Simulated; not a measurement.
# Bi2Pd, r2SCAN: a self-consistent calculation at fixed positions

Program: an electronic-structure code (development build), plane waves with its own PAW datasets. The cell is a crystal's, with a point defect. It was generated, and needn't be a real material.

## Input

Lengths are in Å, energies in eV and positions fractional. Keys for the starting density, mixing and convergence are left out.

```yaml
crystal:
  lattice:
    - [4.259349, 0.029091, -0.072386]
    - [-2.104481, 3.737554, 0.035442]
    - [-0.097371, -0.001167, 5.831367]
  atoms:
    - { symbol: Bi, position: [0.332143, 0.671738, 0.238842] }
    - { symbol: Bi, position: [0.674817, 0.344223, 0.743724] }
    - { symbol: Pd, position: [0.981847, 0.981458, 0.000412] }
kpoints:
  mp_grid: { grid: [5, 5, 3], shift: [0.5, 0.5, 0.0] }
magnetization:
  spin_polarized: false
scf:
  occupations: { method: gaussian, width: 0.2076 }
  lower_state_search: "off"
hamiltonian:
  pseudopotentials: { kind: paw }
  xc: r2scan
basis:
  ecutwfc: 500
```

## Result

- Free energy: -31807.9809 eV per cell, -10602.6603 eV per atom (its zero depends on the PAW datasets)
- Energy extrapolated to zero smearing: -31807.9553 eV per cell
- Valence electrons: 48
- k-points at the start of the run: 38
- Spin: not polarised

Electrons near each atom are the smooth valence density's integral over a sphere (radii in Å: Bi 1.40, Pd 1.40). The spheres may overlap, only waves up to 11 Å⁻¹ are summed, and the values aren't ionic charges.

| Atom | Electrons |
|---|---|
| Bi 1 | 12.74 |
| Bi 2 | 12.72 |
| Pd 3 | 17.28 |

Long-wave Fourier components of the smooth valence density, as its integral over the cell times exp(-iG·r), in electrons:

| h k l | d, Å | Re | Im |
|---|---|---|---|
| 0 0 1 | 5.829 | 16.3 | -0.02 |
| 0 1 0 | 3.752 | 3.53 | 2.08 |
| 1 0 0 | 3.724 | 4.31 | 1.74 |
| 1 -1 0 | 3.682 | 3.74 | -0.31 |
| 1 0 -1 | 3.181 | 26.6 | 0.32 |
| 0 1 -1 | 3.155 | -2.21 | 2.95 |
| 0 1 1 | 3.155 | 26.0 | 1.46 |
| 1 -1 -1 | 3.154 | -2.25 | 0.38 |
| 1 0 1 | 3.097 | -2.54 | 0.86 |
| 1 -1 1 | 3.072 | 25.5 | 1.07 |
| 0 0 2 | 2.914 | -3.77 | -1.73 |
| 1 0 -2 | 2.329 | 14.6 | 0.34 |
| 1 -1 -2 | 2.318 | 14.5 | -0.42 |
| 0 1 -2 | 2.302 | 14.3 | 0.23 |

This state isn't known to be the ground state.
